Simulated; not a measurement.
# Cd2Bi3TlS8, RPBE: a self-consistent calculation at fixed positions

Program: an electronic-structure code (development build), plane waves with its own PAW datasets. The cell is a crystal's, with a point defect. It was generated, and needn't be a real material.

## Input

Lengths are in Å, energies in eV and positions fractional. Keys for the starting density, mixing and convergence are left out.

```yaml
crystal:
  lattice:
    - [-0.013505, 4.084414, -0.009988]
    - [7.101375, -2.065774, 0.029039]
    - [-0.508152, 2.074046, -12.278479]
  atoms:
    - { symbol: Cd, position: [0.003483, 0.990622, 0.997978] }
    - { symbol: Cd, position: [0.03487, 0.477778, 0.498025] }
    - { symbol: Bi, position: [0.251457, 0.08538, 0.649778] }
    - { symbol: Tl, position: [0.765983, 0.91096, 0.375981] }
    - { symbol: Bi, position: [0.426736, 0.563811, 0.871087] }
    - { symbol: Bi, position: [0.587839, 0.44526, 0.160809] }
    - { symbol: S, position: [0.736676, 0.294671, 0.931567] }
    - { symbol: S, position: [0.251589, 0.682739, 0.055186] }
    - { symbol: S, position: [0.921249, 0.83047, 0.832127] }
    - { symbol: S, position: [0.127021, 0.151369, 0.175577] }
    - { symbol: S, position: [0.646797, 0.83181, 0.549179] }
    - { symbol: S, position: [0.368986, 0.166389, 0.41138] }
    - { symbol: S, position: [0.797121, 0.366597, 0.656648] }
    - { symbol: S, position: [0.037688, 0.63847, 0.325023] }
kpoints:
  mp_grid: { grid: [5, 3, 2], shift: [0.5, 0.5, 0.5] }
magnetization:
  spin_polarized: false
scf:
  occupations: { method: fermi_dirac }
  lower_state_search: "off"
hamiltonian:
  pseudopotentials: { kind: paw }
  xc: rpbe
basis:
  ecutwfc: 420
```

## Result

- Free energy: -72465.8634 eV per cell, -5176.1331 eV per atom (its zero depends on the PAW datasets)
- Energy extrapolated to zero smearing: -72465.8570 eV per cell
- Valence electrons: 146
- k-points at the start of the run: 15
- Spin: not polarised

Electrons near each atom are the smooth valence density's integral over a sphere (radii in Å: Cd 1.40, Bi 1.40, Tl 1.40, S 1.32). The spheres may overlap, only waves up to 11 Å⁻¹ are summed, and the values aren't ionic charges.

| Atom | Electrons |
|---|---|
| Cd 1 | 18.73 |
| Cd 2 | 18.82 |
| Bi 3 | 12.58 |
| Tl 4 | 11.39 |
| Bi 5 | 12.81 |
| Bi 6 | 12.61 |
| S 7 | 5.19 |
| S 8 | 5.33 |
| S 9 | 5.48 |
| S 10 | 5.34 |
| S 11 | 5.43 |
| S 12 | 5.19 |
| S 13 | 5.48 |
| S 14 | 5.27 |

Long-wave Fourier components of the smooth valence density, as its integral over the cell times exp(-iG·r), in electrons:

| h k l | d, Å | Re | Im |
|---|---|---|---|
| 0 0 1 | 12.272 | 0.14 | -0.23 |
| 0 1 0 | 7.088 | -2.97 | -1.26 |
| 0 1 -1 | 6.258 | 5.61 | 1.08 |
| 0 0 2 | 6.136 | 29.1 | 3.09 |
| 0 1 1 | 6.023 | 7.79 | 7.60 |
| 0 1 -2 | 4.744 | 21.9 | 3.51 |
| 0 1 2 | 4.541 | -15.2 | 2.45 |
| 0 0 3 | 4.090 | -0.96 | 3.89 |
| 1 -1 1 | 3.892 | 28.2 | -5.23 |
| 1 0 0 | 3.873 | 19.6 | -2.11 |
| 1 -1 0 | 3.872 | 19.6 | -2.82 |
| 1 0 1 | 3.865 | 2.34 | -1.34 |
| 0 1 -3 | 3.613 | 44.2 | 6.69 |
| 1 -1 2 | 3.567 | -25.4 | 14.4 |

This state isn't known to be the ground state.
